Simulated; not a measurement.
# Cu2Ti4S7Se, PBE: a self-consistent calculation at fixed positions

Program: an electronic-structure code (development build), plane waves with its own PAW datasets. The cell is a crystal's, with a point defect. It was generated, and needn't be a real material.

## Input

Lengths are in Å, energies in eV and positions fractional. Keys for the starting density, mixing and convergence are left out.

```yaml
crystal:
  lattice:
    - [-0.011347, 5.145645, 4.913893]
    - [4.984784, -0.013987, 4.916534]
    - [5.152977, 5.316478, -0.182179]
  atoms:
    - { symbol: Cu, position: [0.124997, 0.128571, 0.123384] }
    - { symbol: Cu, position: [0.873674, 0.865876, 0.871918] }
    - { symbol: Ti, position: [0.492163, 0.490738, 0.505125] }
    - { symbol: Ti, position: [0.003895, 0.499932, 0.495668] }
    - { symbol: Ti, position: [0.516876, 0.495275, 0.991663] }
    - { symbol: Ti, position: [0.508922, 0.98928, 0.507933] }
    - { symbol: S, position: [0.250376, 0.25822, 0.264327] }
    - { symbol: S, position: [0.268519, 0.741511, 0.753138] }
    - { symbol: S, position: [0.260038, 0.246668, 0.726084] }
    - { symbol: Se, position: [0.750768, 0.259837, 0.74557] }
    - { symbol: S, position: [0.730878, 0.260891, 0.250162] }
    - { symbol: S, position: [0.738845, 0.735615, 0.750731] }
    - { symbol: S, position: [0.25095, 0.732339, 0.256518] }
    - { symbol: S, position: [0.751685, 0.73958, 0.259504] }
kpoints:
  mp_grid: { grid: [3, 3, 3], shift: [0.5, 0.5, 0.0] }
magnetization:
  spin_polarized: false
scf:
  occupations: { method: fermi_dirac }
  lower_state_search: "off"
hamiltonian:
  pseudopotentials: { kind: paw }
  xc: pbe
basis:
  ecutwfc: 420
```

## Result

- Free energy: -35047.9292 eV per cell, -2503.4235 eV per atom (its zero depends on the PAW datasets)
- Energy extrapolated to zero smearing: -35047.7917 eV per cell
- Valence electrons: 144
- k-points at the start of the run: 14
- Spin: not polarised

Electrons near each atom are the smooth valence density's integral over a sphere (radii in Å: Cu 1.40, Ti 1.40, S 1.32, Se 1.40). The spheres may overlap, only waves up to 11 Å⁻¹ are summed, and the values aren't ionic charges.

| Atom | Electrons |
|---|---|
| Cu 1 | 18.60 |
| Cu 2 | 18.74 |
| Ti 3 | 10.91 |
| Ti 4 | 11.00 |
| Ti 5 | 10.97 |
| Ti 6 | 10.91 |
| S 7 | 5.42 |
| S 8 | 5.42 |
| S 9 | 5.46 |
| Se 10 | 15.30 |
| S 11 | 5.45 |
| S 12 | 5.53 |
| S 13 | 5.42 |
| S 14 | 5.37 |

Long-wave Fourier components of the smooth valence density, as its integral over the cell times exp(-iG·r), in electrons:

| h k l | d, Å | Re | Im |
|---|---|---|---|
| 0 0 1 | 6.094 | 2.23 | 10.8 |
| 1 0 0 | 5.833 | 2.69 | 10.4 |
| 0 1 0 | 5.831 | 0.49 | -9.22 |
| 1 1 1 | 5.808 | -2.06 | 7.17 |
| 1 0 1 | 5.234 | -9.70 | -0.36 |
| 0 1 1 | 5.071 | 7.77 | 0.57 |
| 1 1 0 | 5.002 | 7.66 | -0.64 |
| 1 1 2 | 3.696 | -40.3 | 0.11 |
| 0 1 -1 | 3.681 | 22.8 | 0.91 |
| 1 0 -1 | 3.624 | 40.1 | 2.84 |
| 1 -1 0 | 3.589 | 22.5 | -1.18 |
| 2 1 1 | 3.554 | -39.8 | 1.83 |
| 1 2 1 | 3.500 | -22.4 | -1.34 |
| 1 0 2 | 3.203 | -35.2 | -7.75 |

This state isn't known to be the ground state.
